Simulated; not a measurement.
# Mn2C2O6, PBE +U: a self-consistent calculation at fixed positions

Program: an electronic-structure code (development build), plane waves with its own PAW datasets. The cell is a slab in vacuum. It was generated, and needn't be a real material.

## Input

Lengths are in Å, energies in eV and positions fractional. Keys for the starting density, mixing and convergence are left out.

```yaml
crystal:
  lattice:
    - [5.973133, 0.0, 0.0]
    - [-1.85979, -8.120848, 0.0]
    - [0.0, 0.0, 18.67041088]
  atoms:
    - { symbol: Mn, position: [0.924337, 0.179288, 0.48775943], spin: 4.5 }
    - { symbol: Mn, position: [0.351998, 0.929416, 0.54473418], spin: 4.5 }
    - { symbol: C, position: [0.735005, 0.808637, 0.45526582], spin: 0.0 }
    - { symbol: C, position: [0.136279, 0.538564, 0.51528216], spin: 0.0 }
    - { symbol: O, position: [0.712489, 0.6676, 0.48791728], spin: 0.0 }
    - { symbol: O, position: [0.674704, 0.935038, 0.48501473], spin: 0.0 }
    - { symbol: O, position: [0.651004, 0.303306, 0.5159716], spin: 0.0 }
    - { symbol: O, position: [0.161328, 0.678542, 0.4807908], spin: 0.0 }
    - { symbol: O, position: [0.182429, 0.426086, 0.48505916], spin: 0.0 }
    - { symbol: O, position: [0.211723, 0.058572, 0.46456726], spin: 0.0 }
kpoints:
  mp_grid: { grid: [3, 3, 1], shift: [0.5, 0.5, 0.0] }
magnetization:
  spin_polarized: true
scf:
  occupations: { method: fermi_dirac }
  lower_state_search: "off"
hamiltonian:
  pseudopotentials: { kind: paw }
  xc: pbe
  hubbard:
    projectors: all-electron-ortho-atomic
    sites: [{ species: Mn, l: d, u: 4.02, j: 0.67 }]
efield:
  axis: 3
  dipole_correction: true
basis:
  ecutwfc: 420
```

## Result

- Free energy: -11688.7435 eV per cell, -1168.8743 eV per atom (its zero depends on the PAW datasets)
- Energy extrapolated to zero smearing: -11688.6513 eV per cell
- Valence electrons: 74
- k-points at the start of the run: 5
- Spin: collinear
- Total spin moment of the cell: about 10.0 μB

Electrons near each atom are the smooth valence density's integral over a sphere (radii in Å: Mn 1.40, C 1.06, O 0.95). The spheres may overlap, only waves up to 11 Å⁻¹ are summed, and the values aren't ionic charges. The spin moments are the program's own, from other spheres that don't overlap.

| Atom | Electrons | Spin moment, μB |
|---|---|---|
| Mn 1 | 13.72 | 4.21 |
| Mn 2 | 13.62 | 4.18 |
| C 3 | 4.77 | 0.14 |
| C 4 | 5.34 | 0.09 |
| O 5 | 5.72 | 0.10 |
| O 6 | 5.87 | 0.06 |
| O 7 | 5.27 | -0.92 |
| O 8 | 5.77 | 0.11 |
| O 9 | 6.00 | 0.07 |
| O 10 | 5.40 | -0.39 |

Long-wave Fourier components of the smooth valence density, as the integral over the cell of the density times exp(-iG·r), in electrons:

| h k l | d, Å | Re | Im |
|---|---|---|---|
| 0 0 1 | 18.670 | -72.1 | -0.91 |
| 0 0 2 | 9.335 | 66.8 | 1.90 |
| 0 1 0 | 8.121 | 14.4 | -0.12 |
| 0 1 1 | 7.447 | -14.3 | 1.72 |
| 0 1 -1 | 7.447 | -13.1 | -0.87 |
| 0 0 3 | 6.223 | -58.9 | -2.99 |
| 0 1 2 | 6.127 | 12.7 | -3.67 |
| 0 1 -2 | 6.127 | 10.4 | 1.11 |
| 1 0 0 | 5.822 | 4.99 | -4.08 |
| 1 0 1 | 5.558 | -2.70 | 0.09 |
| 1 0 -1 | 5.558 | -7.65 | 7.20 |
| 1 -1 0 | 5.329 | -11.6 | 9.38 |
| 1 -1 1 | 5.124 | 14.3 | -14.3 |
| 1 -1 -1 | 5.124 | 8.22 | -4.71 |

This state isn't known to be the ground state.
